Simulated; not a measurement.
# La4CuLiO8, PBE +U: a self-consistent calculation at fixed positions

Program: an electronic-structure code (development build), plane waves with its own PAW datasets. The cell is strained, with displaced atoms. It was generated, and needn't be a real material.

## Input

Lengths are in Å, energies in eV and positions fractional. Keys for the starting density, mixing and convergence are left out.

```yaml
crystal:
  lattice:
    - [-4.96512, 0.045072, -0.009145]
    - [0.045066, -5.04884, 0.08775]
    - [-0.01108, 2.414511, 6.74189]
  atoms:
    - { symbol: La, position: [0.01491, 0.335655, 0.70936] }
    - { symbol: La, position: [0.998051, 0.649984, 0.288921] }
    - { symbol: La, position: [0.463489, 0.857119, 0.72233] }
    - { symbol: La, position: [0.515113, 0.138995, 0.281859] }
    - { symbol: Cu, position: [0.995536, 0.980146, 0.984459] }
    - { symbol: Li, position: [0.515745, 0.531912, 0.029887] }
    - { symbol: O, position: [0.699709, 0.761537, 0.980373] }
    - { symbol: O, position: [0.26149, 0.225232, 0.975027] }
    - { symbol: O, position: [0.734538, 0.275405, 0.008366] }
    - { symbol: O, position: [0.254409, 0.77674, 0.014957] }
    - { symbol: O, position: [0.006915, 0.163405, 0.369949] }
    - { symbol: O, position: [0.039261, 0.847201, 0.620256] }
    - { symbol: O, position: [0.504694, 0.687627, 0.365772] }
    - { symbol: O, position: [0.515878, 0.32278, 0.667595] }
kpoints:
  mp_grid: { grid: [4, 4, 3], shift: [0.5, 0.5, 0.0] }
magnetization:
  spin_polarized: true
scf:
  occupations: { method: fermi_dirac }
hamiltonian:
  pseudopotentials: { kind: paw }
  xc: pbe
  hubbard:
    projectors: all-electron-ortho-atomic
    sites: [{ species: Cu, l: d, u: 3.96, j: 0.77 }]
basis:
  ecutwfc: 420
```

## Result

- Free energy: -36383.9761 eV per cell, -2598.8554 eV per atom (its zero depends on the PAW datasets)
- Energy extrapolated to zero smearing: -36383.9715 eV per cell
- Valence electrons: 114
- k-points at the start of the run: 24
- Spin: collinear, with every site's spin moment under 0.01 μB

Electrons near each atom are the smooth valence density's integral over a sphere (radii in Å: La 1.40, Cu 1.40, Li 1.40, O 0.95). The spheres may overlap, only waves up to 11 Å⁻¹ are summed, and the values aren't ionic charges.

| Atom | Electrons |
|---|---|
| La 1 | 8.37 |
| La 2 | 8.33 |
| La 3 | 8.47 |
| La 4 | 8.29 |
| Cu 5 | 20.32 |
| Li 6 | 5.98 |
| O 7 | 5.77 |
| O 8 | 5.72 |
| O 9 | 5.69 |
| O 10 | 5.79 |
| O 11 | 5.70 |
| O 12 | 5.75 |
| O 13 | 5.68 |
| O 14 | 5.65 |

Eigenvalues of the Hubbard occupation matrices (spin up; spin down):

- Cu 5 3d: 0.69 0.97 0.99 0.99 0.99; 0.69 0.97 0.99 0.99 0.99

Long-wave Fourier components of the smooth valence density, as the integral over the cell of the density times exp(-iG·r), in electrons:

| h k l | d, Å | Re | Im |
|---|---|---|---|
| 0 0 1 | 6.783 | 20.8 | 2.55 |
| 1 0 0 | 4.965 | 11.7 | -1.97 |
| 0 1 0 | 4.782 | 18.2 | 2.28 |
| 0 1 -1 | 4.679 | 11.5 | -0.30 |
| 1 0 -1 | 4.012 | 6.33 | 0.69 |
| 1 0 1 | 4.000 | 12.1 | 2.26 |
| 1 -1 0 | 3.476 | 12.5 | -3.07 |
| 1 -1 1 | 3.432 | 12.7 | 0.06 |
| 0 1 1 | 3.425 | 15.0 | 3.50 |
| 1 1 0 | 3.413 | 16.6 | -3.14 |
| 0 0 2 | 3.391 | 14.9 | 4.19 |
| 1 1 -1 | 3.379 | 9.13 | -0.96 |
| 0 1 -2 | 3.313 | 14.9 | 0.83 |
| 1 -1 -1 | 2.839 | 11.5 | -4.71 |

This state isn't known to be the ground state.
